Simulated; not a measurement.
# C2I2Pt, r2SCAN: a self-consistent calculation at fixed positions

Program: an electronic-structure code (development build), plane waves with its own PAW datasets. The cell is a known structure type with other elements put in, then strained and with its atoms displaced. It was generated, and needn't be a real material.

## Input

Lengths are in Å, energies in eV and positions fractional. Keys for the starting density, mixing and convergence are left out.

```yaml
crystal:
  lattice:
    - [5.589931, 0.028951, 0.1757]
    - [-2.769893, 4.788656, -0.169829]
    - [0.163195, -0.087924, 5.156942]
  atoms:
    - { symbol: C, position: [0.013138, 0.027731, 0.397619] }
    - { symbol: C, position: [0.014874, 0.98678, 0.626697] }
    - { symbol: I, position: [0.323467, 0.639002, 0.255323] }
    - { symbol: I, position: [0.683236, 0.32341, 0.72436] }
    - { symbol: Pt, position: [0.999297, 0.981797, 0.979221] }
kpoints:
  mp_grid: { grid: [4, 4, 4], shift: [0.5, 0.5, 0.0] }
magnetization:
  spin_polarized: false
scf:
  occupations: { method: fermi_dirac }
  lower_state_search: "off"
hamiltonian:
  pseudopotentials: { kind: paw }
  xc: r2scan
basis:
  ecutwfc: 500
```

## Result

- Free energy: -28089.7487 eV per cell, -5617.9497 eV per atom (its zero depends on the PAW datasets)
- Energy extrapolated to zero smearing: -28089.6456 eV per cell
- Valence electrons: 60
- k-points at the start of the run: 32
- Spin: not polarised

Electrons near each atom are the smooth valence density's integral over a sphere (radii in Å: C 1.06, I 1.40, Pt 1.40). The spheres may overlap, only waves up to 11 Å⁻¹ are summed, and the values aren't ionic charges.

| Atom | Electrons |
|---|---|
| C 1 | 4.23 |
| C 2 | 4.55 |
| I 3 | 14.88 |
| I 4 | 14.88 |
| Pt 5 | 17.01 |

Long-wave Fourier components of the smooth valence density, as its integral over the cell times exp(-iG·r), in electrons:

| h k l | d, Å | Re | Im |
|---|---|---|---|
| 0 0 1 | 5.147 | 7.11 | 2.14 |
| 1 0 0 | 4.851 | 9.39 | -0.25 |
| 0 1 0 | 4.801 | 6.05 | -0.36 |
| 1 -1 0 | 4.800 | 6.75 | 0.10 |
| 1 -1 1 | 3.643 | 29.7 | -0.87 |
| 1 0 1 | 3.598 | -11.4 | 1.49 |
| 0 1 -1 | 3.573 | -9.05 | -1.33 |
| 1 0 -1 | 3.466 | 29.1 | -3.30 |
| 0 1 1 | 3.452 | 26.9 | 7.05 |
| 1 -1 -1 | 3.391 | -10.0 | 0.56 |
| 1 1 0 | 2.791 | 32.8 | 2.47 |
| 2 -1 0 | 2.791 | 32.6 | -4.59 |
| 1 -2 0 | 2.762 | 31.9 | -6.98 |
| 0 0 2 | 2.574 | -7.48 | 0.22 |

This state isn't known to be the ground state.
